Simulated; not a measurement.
# Ga3Ge3Pb3, a composed functional: a self-consistent calculation at fixed positions

Program: an electronic-structure code (development build), plane waves with its own PAW datasets. The cell is a known structure type with other elements put in, at an estimated volume. It was generated, and needn't be a real material.

## Input

Lengths are in Å, energies in eV and positions fractional. Keys for the starting density, mixing and convergence are left out.

```yaml
crystal:
  lattice:
    - [3.795671, 6.574292, 0.0]
    - [-3.795671, 6.574292, 0.0]
    - [0.0, 0.0, 4.599268]
  atoms:
    - { symbol: Ga, position: [0.6667, 0.6666, 0.5] }
    - { symbol: Ga, position: [0.3333, 0.3334, 0.5] }
    - { symbol: Ge, position: [0.7558, 0.2442, 0.5] }
    - { symbol: Ge, position: [0.2442, 0.0, 0.5] }
    - { symbol: Ge, position: [0.0, 0.7558, 0.5] }
    - { symbol: Ga, position: [0.0, 0.0, 0.0] }
    - { symbol: Pb, position: [0.42356, 0.57644, 0.0] }
    - { symbol: Pb, position: [0.57644, 0.0, 0.0] }
    - { symbol: Pb, position: [0.0, 0.42356, 0.0] }
kpoints:
  mp_grid: { grid: [3, 3, 4], shift: [0.0, 0.0, 0.0] }
magnetization:
  spin_polarized: false
scf:
  occupations: { method: fermi_dirac }
  lower_state_search: "off"
hamiltonian:
  pseudopotentials: { kind: paw }
  xc: { exchange: r2scan, correlation: pbesol }
basis:
  ecutwfc: 500
```

## Result

- Free energy: -60114.1642 eV per cell, -6679.3516 eV per atom (its zero depends on the PAW datasets)
- Energy extrapolated to zero smearing: -60114.0808 eV per cell
- Valence electrons: 123
- k-points at the start of the run: 12
- Spin: not polarised

Electrons near each atom are the smooth valence density's integral over a sphere (radii in Å: Ga 1.40, Ge 1.40, Pb 1.40). The spheres may overlap, only waves up to 11 Å⁻¹ are summed, and the values aren't ionic charges.

| Atom | Electrons |
|---|---|
| Ga 1 | 11.82 |
| Ga 2 | 11.82 |
| Ge 3 | 12.62 |
| Ge 4 | 12.62 |
| Ge 5 | 12.62 |
| Ga 6 | 11.78 |
| Pb 7 | 11.92 |
| Pb 8 | 11.92 |
| Pb 9 | 11.92 |

Long-wave Fourier components of the smooth valence density, as its integral over the cell times exp(-iG·r), in electrons:

| h k l | d, Å | Re | Im |
|---|---|---|---|
| 0 1 0 | 6.574 | 4.38 | 0.00 |
| 1 0 0 | 6.574 | 4.39 | 0.00 |
| 1 1 0 | 6.574 | 4.39 | 0.00 |
| 0 0 1 | 4.599 | -14.8 | 0.00 |
| 1 2 0 | 3.796 | 9.43 | -4.93 |
| 1 -1 0 | 3.796 | 9.43 | -4.93 |
| 2 1 0 | 3.796 | 9.43 | 4.93 |
| 0 1 1 | 3.769 | 1.60 | 0.00 |
| 0 1 -1 | 3.769 | 1.60 | 0.00 |
| 1 0 1 | 3.769 | 1.59 | 0.00 |
| 1 0 -1 | 3.769 | 1.59 | 0.00 |
| 1 1 1 | 3.769 | 1.59 | 0.00 |
| 1 1 -1 | 3.769 | 1.59 | 0.00 |
| 0 2 0 | 3.287 | 7.35 | 0.00 |

This state isn't known to be the ground state.
